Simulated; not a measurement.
# LuI3, LC-ωPBE: a self-consistent calculation at fixed positions

Program: an electronic-structure code (development build), plane waves with its own PAW datasets. The system is an isolated atom, molecule or cluster in a periodic box.

## Input

Lengths are in Å, energies in eV and positions fractional. Keys for the starting density, mixing and convergence are left out.

```yaml
crystal:
  lattice:
    - [13.35972, 0.0, 0.0]
    - [0.0, 15.933002, 0.0]
    - [0.0, 0.0, 15.501647]
  atoms:
    - { symbol: Lu, position: [0.521184168, 0.514671579, 0.542773264] }
    - { symbol: I, position: [0.574568265, 0.352943507, 0.637235361] }
    - { symbol: I, position: [0.420925684, 0.647056493, 0.636567408] }
    - { symbol: I, position: [0.579074316, 0.538940576, 0.362764639] }
kpoints:
  mp_grid: { grid: [1, 1, 1], shift: [0, 0, 0] }
magnetization:
  spin_polarized: false
scf:
  occupations: { method: fermi_dirac }
hamiltonian:
  pseudopotentials: { kind: paw }
  xc: lc_wpbe
basis:
  ecutwfc: 420
```

## Result

- Free energy: -37260.5427 eV per cell, -9315.1357 eV per atom (its zero depends on the PAW datasets)
- Valence electrons: 76
- k-points at the start of the run: 1
- Spin: not polarised

Electrons near each atom are the smooth valence density's integral over a sphere (radii in Å: Lu 1.40, I 1.40). The spheres may overlap, only waves up to 11 Å⁻¹ are summed, and the values aren't ionic charges.

| Atom | Electrons |
|---|---|
| Lu 1 | 22.48 |
| I 2 | 15.09 |
| I 3 | 15.12 |
| I 4 | 15.12 |

Long-wave Fourier components of the smooth valence density, as its integral over the cell times exp(-iG·r), in electrons:

| h k l | d, Å | Re | Im |
|---|---|---|---|
| 0 1 0 | 15.933 | -60.5 | 6.24 |
| 0 0 1 | 15.502 | -55.9 | 19.1 |
| 1 0 0 | 13.360 | -67.8 | 10.7 |
| 0 1 1 | 11.111 | 48.4 | -13.9 |
| 0 1 -1 | 11.111 | 43.3 | 4.46 |
| 1 1 0 | 10.237 | 64.4 | -15.8 |
| 1 -1 0 | 10.237 | 44.5 | -4.97 |
| 1 0 1 | 10.120 | 55.8 | -25.0 |
| 1 0 -1 | 10.120 | 45.1 | 9.36 |
| 1 1 1 | 8.543 | -55.3 | 30.6 |
| 1 1 -1 | 8.543 | -41.0 | -7.13 |
| 1 -1 1 | 8.543 | -38.3 | 1.84 |
| 1 -1 -1 | 8.543 | -32.8 | 5.01 |
| 0 2 0 | 7.966 | 27.7 | -11.5 |

This state isn't known to be the ground state.
